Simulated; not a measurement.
# Cd2CaSn2, PBE: a self-consistent calculation at fixed positions

Program: an electronic-structure code (development build), plane waves with its own PAW datasets. The cell is a known structure type with other elements put in, then strained and with its atoms displaced. It was generated, and needn't be a real material.

## Input

Lengths are in Å, energies in eV and positions fractional. Keys for the starting density, mixing and convergence are left out.

```yaml
crystal:
  lattice:
    - [2.229395, 3.838924, -0.03601]
    - [-2.251628, 3.85176, -0.023906]
    - [-0.019898, -0.056867, 7.169434]
  atoms:
    - { symbol: Cd, position: [0.330123, 0.346803, 0.637951] }
    - { symbol: Cd, position: [0.663956, 0.667248, 0.363379] }
    - { symbol: Ca, position: [0.000927, 0.00031, 0.005189] }
    - { symbol: Sn, position: [0.327567, 0.338781, 0.2374] }
    - { symbol: Sn, position: [0.660073, 0.661896, 0.762838] }
kpoints:
  mp_grid: { grid: [5, 5, 3], shift: [0.0, 0.5, 0.0] }
magnetization:
  spin_polarized: false
scf:
  occupations: { method: fermi_dirac }
  lower_state_search: "off"
hamiltonian:
  pseudopotentials: { kind: paw }
  xc: pbe
basis:
  ecutwfc: 420
```

## Result

- Free energy: -30374.3767 eV per cell, -6074.8753 eV per atom (its zero depends on the PAW datasets)
- Energy extrapolated to zero smearing: -30374.3238 eV per cell
- Valence electrons: 78
- k-points at the start of the run: 38
- Spin: not polarised

Electrons near each atom are the smooth valence density's integral over a sphere (radii in Å: Cd 1.40, Ca 1.40, Sn 1.40). The spheres may overlap, only waves up to 11 Å⁻¹ are summed, and the values aren't ionic charges.

| Atom | Electrons |
|---|---|
| Cd 1 | 18.90 |
| Cd 2 | 18.89 |
| Ca 3 | 8.54 |
| Sn 4 | 12.46 |
| Sn 5 | 12.45 |

Long-wave Fourier components of the smooth valence density, as its integral over the cell times exp(-iG·r), in electrons:

| h k l | d, Å | Re | Im |
|---|---|---|---|
| 0 0 1 | 7.169 | -13.3 | -0.19 |
| 0 1 0 | 3.881 | -20.2 | 0.74 |
| 1 0 0 | 3.862 | -18.6 | -0.71 |
| 1 1 0 | 3.845 | -16.9 | -0.02 |
| 0 0 2 | 3.584 | -16.7 | -0.36 |
| 1 0 -1 | 3.418 | 11.3 | 0.53 |
| 0 1 -1 | 3.418 | 12.2 | 0.51 |
| 1 1 -1 | 3.411 | 17.9 | -1.08 |
| 0 1 1 | 3.409 | 18.8 | -1.56 |
| 1 0 1 | 3.382 | 18.3 | -0.45 |
| 1 1 1 | 3.366 | 10.5 | 0.62 |
| 1 0 -2 | 2.644 | 37.0 | 1.29 |
| 1 1 -2 | 2.643 | -9.95 | 0.81 |
| 0 1 -2 | 2.637 | 36.8 | -0.50 |

This state isn't known to be the ground state.
